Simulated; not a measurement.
# MnAl3O12La4, PBE: a self-consistent calculation at fixed positions

Program: an electronic-structure code (development build), plane waves with its own PAW datasets. The cell is a crystal's, with a point defect. It was generated, and needn't be a real material.

## Input

Lengths are in Å, energies in eV and positions fractional. Keys for the starting density, mixing and convergence are left out.

```yaml
crystal:
  lattice:
    - [3.75985557, 3.75985557, 0.0]
    - [-3.75985557, 3.75985557, 0.0]
    - [0.0, 0.0, 7.51971113]
  atoms:
    - { symbol: Mn, position: [0.0, 0.0, 0.0], spin: 4.0 }
    - { symbol: Al, position: [0.0, 0.0, 0.5] }
    - { symbol: Al, position: [0.5, 0.5, 0.0] }
    - { symbol: Al, position: [0.5, 0.5, 0.5] }
    - { symbol: O, position: [0.253358032, 0.746641968, 0.0] }
    - { symbol: O, position: [0.25, 0.75, 0.5] }
    - { symbol: O, position: [0.746641968, 0.253358032, 0.0] }
    - { symbol: O, position: [0.75, 0.25, 0.5] }
    - { symbol: O, position: [0.253358032, 0.253358032, 0.0] }
    - { symbol: O, position: [0.25, 0.25, 0.5] }
    - { symbol: O, position: [0.746641968, 0.746641968, 0.0] }
    - { symbol: O, position: [0.75, 0.75, 0.5] }
    - { symbol: O, position: [0.0, 0.0, 0.253358032] }
    - { symbol: O, position: [0.0, 0.0, 0.746641968] }
    - { symbol: O, position: [0.5, 0.5, 0.25] }
    - { symbol: O, position: [0.5, 0.5, 0.75] }
    - { symbol: La, position: [0.5, 0.0, 0.25] }
    - { symbol: La, position: [0.5, 0.0, 0.75] }
    - { symbol: La, position: [0.0, 0.5, 0.25] }
    - { symbol: La, position: [0.0, 0.5, 0.75] }
kpoints:
  mp_grid: { grid: [4, 4, 3], shift: [0.5, 0.5, 0.0] }
magnetization:
  spin_polarized: true
scf:
  occupations: { method: fermi_dirac }
hamiltonian:
  pseudopotentials: { kind: paw }
  xc: pbe
basis:
  ecutwfc: 420
```

## Result

- Free energy: -37352.2863 eV per cell, -1867.6143 eV per atom (its zero depends on the PAW datasets)
- Energy extrapolated to zero smearing: -37352.2043 eV per cell
- Valence electrons: 140
- k-points at the start of the run: 6
- Spin: collinear
- Total spin moment of the cell: about 2.0 μB

Electrons near each atom are the smooth valence density's integral over a sphere (radii in Å: Mn 1.40, Al 1.40, O 0.95, La 1.40). The spheres may overlap, only waves up to 11 Å⁻¹ are summed, and the values aren't ionic charges. The spin moments are the program's own, from other spheres that don't overlap.

| Atom | Electrons | Spin moment, μB |
|---|---|---|
| Mn 1 | 16.07 | 1.58 |
| Al 2 | 4.35 | 0.00 |
| Al 3 | 4.44 | 0.00 |
| Al 4 | 4.25 | 0.00 |
| O 5 | 5.80 | 0.02 |
| O 6 | 5.82 | 0.00 |
| O 7 | 5.80 | 0.02 |
| O 8 | 5.82 | 0.00 |
| O 9 | 5.80 | 0.02 |
| O 10 | 5.82 | 0.00 |
| O 11 | 5.80 | 0.02 |
| O 12 | 5.82 | 0.00 |
| O 13 | 5.80 | 0.02 |
| O 14 | 5.80 | 0.02 |
| O 15 | 5.82 | 0.00 |
| O 16 | 5.82 | 0.00 |
| La 17 | 8.22 | 0.00 |
| La 18 | 8.22 | 0.00 |
| La 19 | 8.22 | 0.00 |
| La 20 | 8.22 | 0.00 |

Long-wave Fourier components of the smooth valence density, as its integral over the cell times exp(-iG·r), in electrons:

| h k l | d, Å | Re | Im |
|---|---|---|---|
| 0 0 1 | 7.520 | 11.4 | 0.00 |
| 0 1 0 | 5.317 | 10.8 | 0.00 |
| 1 0 0 | 5.317 | 10.8 | 0.00 |
| 0 1 1 | 4.341 | 10.3 | 0.00 |
| 0 1 -1 | 4.341 | 10.3 | 0.00 |
| 1 0 1 | 4.341 | 10.3 | 0.00 |
| 1 0 -1 | 4.341 | 10.3 | 0.00 |
| 1 1 0 | 3.760 | 12.6 | 0.00 |
| 1 -1 0 | 3.760 | 12.6 | 0.00 |
| 0 0 2 | 3.760 | 12.6 | 0.00 |
| 1 1 1 | 3.363 | 10.0 | 0.00 |
| 1 1 -1 | 3.363 | 10.0 | 0.00 |
| 1 -1 1 | 3.363 | 10.0 | 0.00 |
| 1 -1 -1 | 3.363 | 10.0 | 0.00 |

This state isn't known to be the ground state.
